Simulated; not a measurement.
# C8Sc6Rh2, a composed functional: a self-consistent calculation at fixed positions

Program: an electronic-structure code (development build), plane waves with its own PAW datasets. The cell matches entry 1536110 of the Crystallography Open Database, at 1.024 times its volume per atom.

## Input

Lengths are in Å, energies in eV and positions fractional. Keys for the starting density, mixing and convergence are left out.

```yaml
crystal:
  lattice:
    - [5.646773, 0.0, 0.0]
    - [2.823387, -6.178426, 0.0]
    - [1.564042, 0.0, -5.425846]
  atoms:
    - { symbol: C, position: [0.2888, 0.2596, 0.9222] }
    - { symbol: C, position: [0.4516, 0.2596, 0.0778] }
    - { symbol: C, position: [0.7112, 0.7404, 0.0778] }
    - { symbol: C, position: [0.5484, 0.7404, 0.9222] }
    - { symbol: Sc, position: [0.3101, 0.3798, 0.5] }
    - { symbol: Sc, position: [0.6899, 0.6202, 0.5] }
    - { symbol: Sc, position: [0.7575, 0.0, 0.7575] }
    - { symbol: Sc, position: [0.2425, 0.0, 0.2425] }
    - { symbol: C, position: [0.0494, 0.742, 0.4205] }
    - { symbol: C, position: [0.2086, 0.742, 0.5795] }
    - { symbol: C, position: [0.9506, 0.258, 0.5795] }
    - { symbol: C, position: [0.7914, 0.258, 0.4205] }
    - { symbol: Rh, position: [0.26674, 0.0, 0.73315] }
    - { symbol: Rh, position: [0.73326, 0.0, 0.26685] }
    - { symbol: Sc, position: [0.18895, 0.6221, 0.0] }
    - { symbol: Sc, position: [0.81105, 0.3779, 0.0] }
kpoints:
  mp_grid: { grid: [4, 3, 4], shift: [0.0, 0.0, 0.5] }
magnetization:
  spin_polarized: false
scf:
  occupations: { method: fermi_dirac }
  lower_state_search: "off"
hamiltonian:
  pseudopotentials: { kind: paw }
  xc:
    exchange: { pbe: { weight: 1.0, kappa: 1.24, mu: 0.1987 } }
    correlation: { pbe: { weight: 1.0, beta: 0.0523 } }
basis:
  ecutwfc: 420
```

## Result

- Free energy: -27622.6381 eV per cell, -1726.4149 eV per atom (its zero depends on the PAW datasets)
- Energy extrapolated to zero smearing: -27622.5653 eV per cell
- Valence electrons: 132
- k-points at the start of the run: 24
- Spin: not polarised

Electrons near each atom are the smooth valence density's integral over a sphere (radii in Å: C 1.06, Sc 1.40, Rh 1.40). The spheres may overlap, only waves up to 11 Å⁻¹ are summed, and the values aren't ionic charges.

| Atom | Electrons |
|---|---|
| C 1 | 4.10 |
| C 2 | 4.10 |
| C 3 | 4.10 |
| C 4 | 4.10 |
| Sc 5 | 9.82 |
| Sc 6 | 9.82 |
| Sc 7 | 9.87 |
| Sc 8 | 9.87 |
| C 9 | 4.11 |
| C 10 | 4.11 |
| C 11 | 4.11 |
| C 12 | 4.11 |
| Rh 13 | 16.55 |
| Rh 14 | 16.55 |
| Sc 15 | 9.81 |
| Sc 16 | 9.81 |

Long-wave Fourier components of the smooth valence density, as its integral over the cell times exp(-iG·r), in electrons:

| h k l | d, Å | Re | Im |
|---|---|---|---|
| 0 1 0 | 6.178 | 20.2 | 0.00 |
| 0 0 1 | 5.426 | -2.16 | 0.00 |
| 1 0 0 | 4.968 | -1.97 | 0.00 |
| 1 1 0 | 4.968 | -1.97 | 0.00 |
| 1 0 1 | 4.238 | 13.7 | 0.00 |
| 1 1 1 | 4.238 | 13.7 | 0.00 |
| 0 1 1 | 4.077 | -2.01 | 0.00 |
| 0 1 -1 | 4.077 | -2.01 | 0.00 |
| 1 -1 0 | 3.281 | -1.84 | 0.00 |
| 1 2 0 | 3.281 | -1.84 | 0.00 |
| 1 0 -1 | 3.274 | -12.6 | 0.00 |
| 1 1 -1 | 3.274 | -12.6 | 0.00 |
| 0 2 0 | 3.089 | 17.0 | 0.00 |
| 1 -1 1 | 3.042 | -6.64 | 0.00 |

This state isn't known to be the ground state.
